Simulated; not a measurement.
# Sn2AsCHf, a composed functional: a self-consistent calculation at fixed positions

Program: an electronic-structure code (development build), plane waves with its own PAW datasets. The cell is a crystal's, with a point defect. It was generated, and needn't be a real material.

## Input

Lengths are in Å, energies in eV and positions fractional. Keys for the starting density, mixing and convergence are left out.

```yaml
crystal:
  lattice:
    - [1.983155, 3.451369, -0.020738]
    - [-1.987894, 3.454105, -0.017308]
    - [-0.005689, -2.348375, 8.535166]
  atoms:
    - { symbol: Sn, position: [0.997741, 0.992052, 0.994208] }
    - { symbol: Sn, position: [0.611909, 0.557041, 0.721282] }
    - { symbol: As, position: [0.346665, 0.383269, 0.146602] }
    - { symbol: C, position: [0.227873, 0.137165, 0.615819] }
    - { symbol: Hf, position: [0.786171, 0.749383, 0.358372] }
kpoints:
  mp_grid: { grid: [4, 4, 1], shift: [0, 0, 0] }
magnetization:
  spin_polarized: false
scf:
  occupations: { method: methfessel_paxton, width: 0.1583 }
hamiltonian:
  pseudopotentials: { kind: paw }
  xc: { exchange: pbe, correlation: pbe, exx: { coeff: 0.139 } }
basis:
  ecutwfc: 420
```

## Result

The hybrid ran on the mesh above. Its free energy and density were then corrected to a 5×5×2 mesh, by adding the change that a PBE run showed between the two meshes.

- Free energy: -32875.8772 eV per cell, -6575.1754 eV per atom (its zero depends on the PAW datasets)
- Valence electrons: 73
- k-points at the start of the run: 10
- Spin: not polarised

Electrons near each atom are the smooth valence density's integral over a sphere (radii in Å: Sn 1.40, As 1.40, C 1.06, Hf 1.40). The spheres may overlap, only waves up to 11 Å⁻¹ are summed, and the values aren't ionic charges.

| Atom | Electrons |
|---|---|
| Sn 1 | 12.26 |
| Sn 2 | 12.13 |
| As 3 | 14.28 |
| C 4 | 3.32 |
| Hf 5 | 23.52 |

Long-wave Fourier components of the smooth valence density, as its integral over the cell times exp(-iG·r), in electrons:

| h k l | d, Å | Re | Im |
|---|---|---|---|
| 0 0 1 | 8.522 | 0.92 | -14.6 |
| 0 0 2 | 4.261 | -6.60 | 2.63 |
| 1 1 -1 | 3.426 | -0.76 | -11.3 |
| 0 1 0 | 3.412 | -5.87 | 12.9 |
| 1 0 0 | 3.406 | 0.48 | 12.4 |
| 0 1 -1 | 3.329 | -2.64 | -14.2 |
| 1 0 -1 | 3.328 | 0.45 | -11.1 |
| 1 1 0 | 3.324 | -7.88 | 5.59 |
| 1 1 -2 | 3.052 | 6.48 | 18.1 |
| 0 1 1 | 3.027 | 10.3 | -13.9 |
| 1 0 1 | 3.021 | 5.88 | -18.7 |
| 1 0 -2 | 2.864 | 38.1 | -17.5 |
| 0 1 -2 | 2.862 | 40.0 | -12.7 |
| 1 1 1 | 2.847 | 35.8 | 23.1 |

This state isn't known to be the ground state.
